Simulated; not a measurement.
# RbCd4Br3, PBEsol: a self-consistent calculation at fixed positions

Program: an electronic-structure code (development build), plane waves with its own PAW datasets. The cell is a known structure type with other elements put in, at an estimated volume. It was generated, and needn't be a real material.

## Input

Lengths are in Å, energies in eV and positions fractional. Keys for the starting density, mixing and convergence are left out.

```yaml
crystal:
  lattice:
    - [4.668785, 0.0, 0.0]
    - [-2.334392, 4.043289, 0.0]
    - [-2.334392, 1.347763, 12.848056]
  atoms:
    - { symbol: Rb, position: [0.5, 0.5, 0.5] }
    - { symbol: Cd, position: [0.08647, 0.91353, 0.25941] }
    - { symbol: Cd, position: [0.91353, 0.08647, 0.74059] }
    - { symbol: Cd, position: [0.30242, 0.69758, 0.90726] }
    - { symbol: Cd, position: [0.69758, 0.30242, 0.09274] }
    - { symbol: Br, position: [0.231, 0.769, 0.693] }
    - { symbol: Br, position: [0.769, 0.231, 0.307] }
    - { symbol: Br, position: [0.0, 0.0, 0.0] }
kpoints:
  mp_grid: { grid: [5, 5, 2], shift: [0.0, 0.0, 0.5] }
magnetization:
  spin_polarized: false
scf:
  occupations: { method: fermi_dirac }
  lower_state_search: "off"
hamiltonian:
  pseudopotentials: { kind: paw }
  xc: pbesol
basis:
  ecutwfc: 420
```

## Result

- Free energy: -44162.7795 eV per cell, -5520.3474 eV per atom (its zero depends on the PAW datasets)
- Energy extrapolated to zero smearing: -44162.6907 eV per cell
- Valence electrons: 110
- k-points at the start of the run: 15
- Spin: not polarised

Electrons near each atom are the smooth valence density's integral over a sphere (radii in Å: Rb 1.40, Cd 1.40, Br 1.40). The spheres may overlap, only waves up to 11 Å⁻¹ are summed, and the values aren't ionic charges.

| Atom | Electrons |
|---|---|
| Rb 1 | 7.45 |
| Cd 2 | 18.72 |
| Cd 3 | 18.72 |
| Cd 4 | 18.66 |
| Cd 5 | 18.66 |
| Br 6 | 6.12 |
| Br 7 | 6.12 |
| Br 8 | 6.02 |

Long-wave Fourier components of the smooth valence density, as its integral over the cell times exp(-iG·r), in electrons:

| h k l | d, Å | Re | Im |
|---|---|---|---|
| 0 0 1 | 12.848 | 23.8 | 0.00 |
| 0 0 2 | 6.424 | -17.4 | 0.00 |
| 0 0 3 | 4.283 | 6.75 | 0.00 |
| 0 1 0 | 4.021 | 16.5 | 0.00 |
| 1 0 0 | 4.021 | 16.5 | 0.00 |
| 1 -1 -1 | 4.021 | 16.5 | 0.00 |
| 0 1 1 | 3.957 | -8.61 | 0.00 |
| 1 0 -1 | 3.957 | -8.61 | 0.00 |
| 1 -1 0 | 3.957 | -8.61 | 0.00 |
| 1 0 1 | 3.728 | 6.45 | 0.00 |
| 0 1 -1 | 3.728 | 6.45 | 0.00 |
| 1 -1 -2 | 3.728 | 6.45 | 0.00 |
| 0 1 2 | 3.581 | -54.1 | 0.00 |
| 1 0 -2 | 3.581 | -54.1 | 0.00 |

This state isn't known to be the ground state.
